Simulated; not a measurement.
# Th4, r2SCAN: a self-consistent calculation at fixed positions

Program: an electronic-structure code (development build), plane waves with its own PAW datasets. The cell is strained, with displaced atoms. It was generated, and needn't be a real material.

## Input

Lengths are in Å, energies in eV and positions fractional. Keys for the starting density, mixing and convergence are left out.

```yaml
crystal:
  lattice:
    - [-2.095043, 2.091069, 6.266005]
    - [4.169893, 0.002171, 4.169882]
    - [-0.001062, 4.171379, 0.003233]
  atoms:
    - { symbol: Th, position: [0.01342, 0.10836, 0.041654] }
    - { symbol: Th, position: [0.968974, 0.595559, 0.482632] }
    - { symbol: Th, position: [0.528554, 0.197622, 0.746995] }
    - { symbol: Th, position: [0.537113, 0.758027, 0.282865] }
kpoints:
  mp_grid: { grid: [3, 4, 5], shift: [0.0, 0.0, 0.5] }
magnetization:
  spin_polarized: false
scf:
  occupations: { method: fermi_dirac }
  lower_state_search: "off"
hamiltonian:
  pseudopotentials: { kind: paw }
  xc: r2scan
basis:
  ecutwfc: 500
```

## Result

- Free energy: -52976.9500 eV per cell, -13244.2375 eV per atom (its zero depends on the PAW datasets)
- Energy extrapolated to zero smearing: -52976.8421 eV per cell
- Valence electrons: 48
- k-points at the start of the run: 31
- Spin: not polarised

Electrons near each atom are the smooth valence density's integral over a sphere (radii in Å: Th 1.40). The spheres may overlap, only waves up to 11 Å⁻¹ are summed, and the values aren't ionic charges.

| Atom | Electrons |
|---|---|
| Th 1 | 8.53 |
| Th 2 | 8.61 |
| Th 3 | 8.56 |
| Th 4 | 8.62 |

Long-wave Fourier components of the smooth valence density, as its integral over the cell times exp(-iG·r), in electrons:

| h k l | d, Å | Re | Im |
|---|---|---|---|
| 1 0 0 | 5.911 | 0.17 | 4.63 |
| 0 1 0 | 5.277 | 2.65 | -0.05 |
| 1 1 0 | 5.277 | -5.18 | -2.22 |
| 1 0 1 | 3.936 | 1.53 | -4.35 |
| 0 0 1 | 3.932 | -1.54 | -2.08 |
| 1 1 1 | 3.407 | -1.89 | -4.02 |
| 0 1 -1 | 3.404 | -1.29 | -7.26 |
| 1 -1 0 | 3.276 | -0.80 | -0.17 |
| 2 1 0 | 3.276 | 0.67 | -3.01 |
| 2 0 0 | 2.955 | 13.3 | -2.11 |
| 2 1 1 | 2.953 | 11.3 | -5.92 |
| 1 -1 1 | 2.951 | 11.9 | 0.92 |
| 0 1 1 | 2.950 | 12.0 | -4.25 |
| 1 2 0 | 2.949 | 8.87 | -6.11 |

This state isn't known to be the ground state.
